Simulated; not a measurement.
# S8Co8Tl4, PBE: a self-consistent calculation at fixed positions

Program: an electronic-structure code (development build), plane waves with its own PAW datasets. The cell is a crystal's, with a point defect. It was generated, and needn't be a real material. It carries a charge of -1 e.

## Input

Lengths are in Å, energies in eV and positions fractional. Keys for the starting density, mixing and convergence are left out.

```yaml
crystal:
  lattice:
    - [-1.789221, 1.801297, 6.323459]
    - [7.399495, -0.030997, 0.079003]
    - [-0.030997, 7.40806, -0.067529]
  atoms:
    - { symbol: S, position: [0.693541, 0.172329, 0.320471] }
    - { symbol: Co, position: [0.703632, 0.661705, 0.337766] }
    - { symbol: S, position: [0.716851, 0.181076, 0.831236] }
    - { symbol: S, position: [0.706508, 0.682389, 0.811782] }
    - { symbol: S, position: [0.301005, 0.321727, 0.170333] }
    - { symbol: S, position: [0.305268, 0.832282, 0.176354] }
    - { symbol: S, position: [0.302184, 0.30275, 0.660809] }
    - { symbol: S, position: [0.307632, 0.826584, 0.687822] }
    - { symbol: Tl, position: [0.013726, 0.006869, 0.010457] }
    - { symbol: Tl, position: [0.000147, 0.495718, 0.978585] }
    - { symbol: Tl, position: [0.99379, 0.003578, 0.499591] }
    - { symbol: Tl, position: [0.020228, 0.504818, 0.502766] }
    - { symbol: Co, position: [0.508662, 0.118615, 0.607444] }
    - { symbol: Co, position: [0.502031, 0.623861, 0.616745] }
    - { symbol: Co, position: [0.502569, 0.135863, 0.13444] }
    - { symbol: Co, position: [0.501112, 0.624856, 0.110386] }
    - { symbol: Co, position: [0.50177, 0.377295, 0.891172] }
    - { symbol: S, position: [0.507364, 0.866318, 0.87902] }
    - { symbol: Co, position: [0.489969, 0.377126, 0.392673] }
    - { symbol: Co, position: [0.500849, 0.867703, 0.380857] }
kpoints:
  mp_grid: { grid: [3, 3, 3], shift: [0.5, 0.0, 0.5] }
magnetization:
  spin_polarized: false
scf:
  occupations: { method: fermi_dirac, width: 0.0118 }
  lower_state_search: "off"
hamiltonian:
  pseudopotentials: { kind: paw }
  xc: pbe
total_charge: -1
basis:
  ecutwfc: 420
```

## Result

- Free energy: -93988.3703 eV per cell, -4699.4185 eV per atom (its zero depends on the PAW datasets)
- Energy extrapolated to zero smearing: -93988.3645 eV per cell
- Valence electrons: 237
- k-points at the start of the run: 14
- Spin: not polarised

Electrons near each atom are the smooth valence density's integral over a sphere (radii in Å: S 1.32, Co 1.39, Tl 1.40). The spheres may overlap, only waves up to 11 Å⁻¹ are summed, and the values aren't ionic charges.

| Atom | Electrons |
|---|---|
| S 1 | 5.71 |
| Co 2 | 16.85 |
| S 3 | 5.46 |
| S 4 | 5.65 |
| S 5 | 5.67 |
| S 6 | 5.58 |
| S 7 | 5.68 |
| S 8 | 5.65 |
| Tl 9 | 11.21 |
| Tl 10 | 11.22 |
| Tl 11 | 11.23 |
| Tl 12 | 11.21 |
| Co 13 | 17.21 |
| Co 14 | 17.21 |
| Co 15 | 17.32 |
| Co 16 | 17.03 |
| Co 17 | 17.06 |
| S 18 | 5.73 |
| Co 19 | 17.31 |
| Co 20 | 17.06 |

Long-wave Fourier components of the smooth valence density, as the integral over the cell of the density times exp(-iG·r), in electrons:

| h k l | d, Å | Re | Im |
|---|---|---|---|
| 0 0 1 | 7.146 | -15.8 | -16.9 |
| 0 1 0 | 7.145 | -14.2 | 0.81 |
| 1 0 0 | 6.358 | -86.4 | 9.69 |
| 1 0 1 | 5.528 | 18.6 | 7.39 |
| 1 -1 0 | 5.516 | 19.7 | -7.93 |
| 0 1 1 | 5.213 | 6.13 | -13.6 |
| 0 1 -1 | 4.906 | -14.2 | -7.94 |
| 1 -1 1 | 4.810 | 1.10 | -10.8 |
| 1 1 0 | 4.234 | 1.08 | -0.56 |
| 1 0 -1 | 4.229 | 4.02 | -17.5 |
| 1 1 1 | 4.036 | 3.38 | 15.7 |
| 1 -1 -1 | 4.027 | 0.04 | -0.20 |
| 0 0 2 | 3.573 | 24.5 | -0.35 |
| 0 2 0 | 3.572 | 10.4 | -21.2 |

This state isn't known to be the ground state. Spin polarisation was switched off, and a magnetic state may lie much lower.
